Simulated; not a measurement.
# Mg2Rh2Pb2, PBEsol: a self-consistent calculation at fixed positions

Program: an electronic-structure code (development build), plane waves with its own PAW datasets. The cell is a known structure type with other elements put in, then strained and with its atoms displaced. It was generated, and needn't be a real material.

## Input

Lengths are in Å, energies in eV and positions fractional. Keys for the starting density, mixing and convergence are left out.

```yaml
crystal:
  lattice:
    - [4.310471, 0.00588, 0.043293]
    - [0.00588, 4.286191, -0.05108]
    - [0.071554, -0.084424, 7.203263]
  atoms:
    - { symbol: Mg, position: [0.989665, 0.494941, 0.16318] }
    - { symbol: Mg, position: [0.49654, 0.002578, 0.826279] }
    - { symbol: Rh, position: [0.998108, 0.999843, 0.004652] }
    - { symbol: Rh, position: [0.501627, 0.508362, 0.997215] }
    - { symbol: Pb, position: [0.012185, 0.489968, 0.738385] }
    - { symbol: Pb, position: [0.485277, 0.999265, 0.251424] }
kpoints:
  mp_grid: { grid: [4, 4, 3], shift: [0.0, 0.5, 0.5] }
magnetization:
  spin_polarized: false
scf:
  occupations: { method: cold, width: 0.0267 }
  lower_state_search: "off"
hamiltonian:
  pseudopotentials: { kind: paw }
  xc: pbesol
basis:
  ecutwfc: 420
```

## Result

- Free energy: -40011.7989 eV per cell, -6668.6332 eV per atom (its zero depends on the PAW datasets)
- Energy extrapolated to zero smearing: -40011.7986 eV per cell
- Valence electrons: 82
- k-points at the start of the run: 24
- Spin: not polarised

Electrons near each atom are the smooth valence density's integral over a sphere (radii in Å: Mg 1.40, Rh 1.40, Pb 1.40). The spheres may overlap, only waves up to 11 Å⁻¹ are summed, and the values aren't ionic charges.

| Atom | Electrons |
|---|---|
| Mg 1 | 9.54 |
| Mg 2 | 9.43 |
| Rh 3 | 16.50 |
| Rh 4 | 16.50 |
| Pb 5 | 12.11 |
| Pb 6 | 12.14 |

Long-wave Fourier components of the smooth valence density, as its integral over the cell times exp(-iG·r), in electrons:

| h k l | d, Å | Re | Im |
|---|---|---|---|
| 0 0 1 | 7.201 | 39.3 | 0.08 |
| 1 0 0 | 4.310 | 0.00 | -1.06 |
| 0 1 0 | 4.285 | 0.04 | -0.28 |
| 1 0 1 | 3.731 | 0.30 | 4.61 |
| 0 1 -1 | 3.721 | -0.35 | 5.83 |
| 1 0 -1 | 3.666 | -0.57 | -3.41 |
| 0 1 1 | 3.645 | 0.62 | -4.58 |
| 0 0 2 | 3.600 | -0.84 | -1.94 |
| 1 1 0 | 3.043 | -7.52 | -1.92 |
| 1 -1 0 | 3.034 | -7.46 | 0.46 |
| 1 -1 1 | 2.827 | 12.6 | -0.05 |
| 1 1 -1 | 2.806 | 15.3 | -0.50 |
| 1 1 1 | 2.801 | 12.7 | -1.27 |
| 1 0 2 | 2.791 | 1.31 | -12.8 |

This state isn't known to be the ground state.
